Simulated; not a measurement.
# Ba2CuWO6, PBEsol +U: a self-consistent calculation at fixed positions

Program: an electronic-structure code (development build), plane waves with its own PAW datasets. The cell matches entry 1521256 of the Crystallography Open Database, at 1.038 times its volume per atom.

## Input

Lengths are in Å, energies in eV and positions fractional. Keys for the starting density, mixing and convergence are left out.

```yaml
crystal:
  lattice:
    - [-2.81642875, 2.81642875, 4.3714323]
    - [2.81642875, -2.81642875, 4.3714323]
    - [2.81642875, 2.81642875, -4.3714323]
  atoms:
    - { symbol: Ba, position: [0.75, 0.25, 0.5] }
    - { symbol: Ba, position: [0.25, 0.75, 0.5] }
    - { symbol: Cu, position: [0.0, 0.0, 0.0], spin: 1.0 }
    - { symbol: W, position: [0.5, 0.5, 0.0], spin: 1.0 }
    - { symbol: O, position: [0.238, 0.272, 0.51] }
    - { symbol: O, position: [0.272, 0.762, 0.034] }
    - { symbol: O, position: [0.762, 0.728, 0.49] }
    - { symbol: O, position: [0.728, 0.238, 0.966] }
    - { symbol: O, position: [0.28, 0.28, 0.0] }
    - { symbol: O, position: [0.72, 0.72, 0.0] }
kpoints:
  mp_grid: { grid: [4, 4, 5], shift: [0.0, 0.0, 0.0] }
magnetization:
  spin_polarized: true
scf:
  occupations: { method: fermi_dirac }
  lower_state_search: "off"
hamiltonian:
  pseudopotentials: { kind: paw }
  xc: pbesol
  hubbard:
    projectors: all-electron-ortho-atomic
    sites:
      - { species: Cu, l: d, u_eff: 3.13 }
      - { species: W, l: d, u_eff: 2.84 }
basis:
  ecutwfc: 420
```

## Result

- Free energy: -31939.4854 eV per cell, -3193.9485 eV per atom (its zero depends on the PAW datasets)
- Energy extrapolated to zero smearing: -31939.4797 eV per cell
- Valence electrons: 89
- k-points at the start of the run: 42
- Spin: collinear
- Total spin moment of the cell: about 1.0 μB

Electrons near each atom are the smooth valence density's integral over a sphere (radii in Å: Ba 1.40, Cu 1.40, W 1.40, O 0.95). The spheres may overlap, only waves up to 11 Å⁻¹ are summed, and the values aren't ionic charges. The spin moments are the program's own, from other spheres that don't overlap.

| Atom | Electrons | Spin moment, μB |
|---|---|---|
| Ba 1 | 7.38 | 0.00 |
| Ba 2 | 7.38 | 0.00 |
| Cu 3 | 18.59 | 0.64 |
| W 4 | 13.31 | 0.01 |
| O 5 | 5.68 | 0.08 |
| O 6 | 5.68 | 0.08 |
| O 7 | 5.68 | 0.08 |
| O 8 | 5.68 | 0.08 |
| O 9 | 5.69 | 0.00 |
| O 10 | 5.69 | 0.00 |

Long-wave Fourier components of the smooth valence density, as its integral over the cell times exp(-iG·r), in electrons:

| h k l | d, Å | Re | Im |
|---|---|---|---|
| 0 1 0 | 4.735 | 3.79 | 0.00 |
| 0 1 -1 | 4.735 | 3.79 | 0.00 |
| 1 0 0 | 4.735 | 3.79 | 0.00 |
| 1 0 -1 | 4.735 | 3.79 | 0.00 |
| 1 1 -1 | 4.371 | 26.0 | 0.00 |
| 0 0 1 | 3.983 | 24.8 | 0.00 |
| 1 -1 0 | 3.983 | 24.8 | 0.00 |
| 0 2 -1 | 2.944 | 19.3 | 0.00 |
| 1 1 0 | 2.944 | 19.3 | 0.00 |
| 1 1 -2 | 2.944 | 19.3 | 0.00 |
| 2 0 -1 | 2.944 | 19.3 | 0.00 |
| 1 -1 1 | 2.816 | 18.6 | 0.00 |
| 1 -1 -1 | 2.816 | 18.6 | 0.00 |
| 1 2 -2 | 2.588 | 11.3 | 0.00 |

This state isn't known to be the ground state.
